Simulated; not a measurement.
# CaAsH3, PBE: a self-consistent calculation at fixed positions

Program: an electronic-structure code (development build), plane waves with its own PAW datasets. The cell is a known structure type with other elements put in, at an estimated volume. It was generated, and needn't be a real material.

## Input

Lengths are in Å, energies in eV and positions fractional. Keys for the starting density, mixing and convergence are left out.

```yaml
crystal:
  lattice:
    - [3.919941, 0.0, 0.0]
    - [0.0, 3.919941, 0.0]
    - [0.0, 0.0, 3.919941]
  atoms:
    - { symbol: Ca, position: [0.0, 0.0, 0.0] }
    - { symbol: As, position: [0.5, 0.5, 0.5] }
    - { symbol: H, position: [0.0, 0.5, 0.5] }
    - { symbol: H, position: [0.5, 0.0, 0.5] }
    - { symbol: H, position: [0.5, 0.5, 0.0] }
kpoints:
  mp_grid: { grid: [5, 5, 5], shift: [0.5, 0.5, 0.5] }
magnetization:
  spin_polarized: false
scf:
  occupations: { method: fermi_dirac, width: 0.0114 }
  lower_state_search: "off"
hamiltonian:
  pseudopotentials: { kind: paw }
  xc: pbe
basis:
  ecutwfc: 420
```

## Result

- Free energy: -6719.3734 eV per cell, -1343.8747 eV per atom (its zero depends on the PAW datasets)
- Energy extrapolated to zero smearing: -6719.3705 eV per cell
- Valence electrons: 28
- k-points at the start of the run: 10
- Spin: not polarised

Electrons near each atom are the smooth valence density's integral over a sphere (radii in Å: Ca 1.40, As 1.40, H 0.66). The spheres may overlap, only waves up to 11 Å⁻¹ are summed, and the values aren't ionic charges.

| Atom | Electrons |
|---|---|
| Ca 1 | 8.39 |
| As 2 | 14.16 |
| H 3 | 0.61 |
| H 4 | 0.61 |
| H 5 | 0.61 |

Long-wave Fourier components of the smooth valence density, as its integral over the cell times exp(-iG·r), in electrons:

| h k l | d, Å | Re | Im |
|---|---|---|---|
| 0 0 1 | 3.920 | -5.72 | 0.00 |
| 0 1 0 | 3.920 | -5.72 | 0.00 |
| 1 0 0 | 3.920 | -5.72 | 0.00 |
| 0 1 1 | 2.772 | 14.1 | 0.00 |
| 0 1 -1 | 2.772 | 14.1 | 0.00 |
| 1 0 1 | 2.772 | 14.1 | 0.00 |
| 1 0 -1 | 2.772 | 14.1 | 0.00 |
| 1 1 0 | 2.772 | 14.1 | 0.00 |
| 1 -1 0 | 2.772 | 14.1 | 0.00 |
| 1 1 1 | 2.263 | -2.25 | 0.00 |
| 1 1 -1 | 2.263 | -2.25 | 0.00 |
| 1 -1 1 | 2.263 | -2.25 | 0.00 |
| 1 -1 -1 | 2.263 | -2.25 | 0.00 |
| 0 0 2 | 1.960 | 11.7 | 0.00 |

This state isn't known to be the ground state.
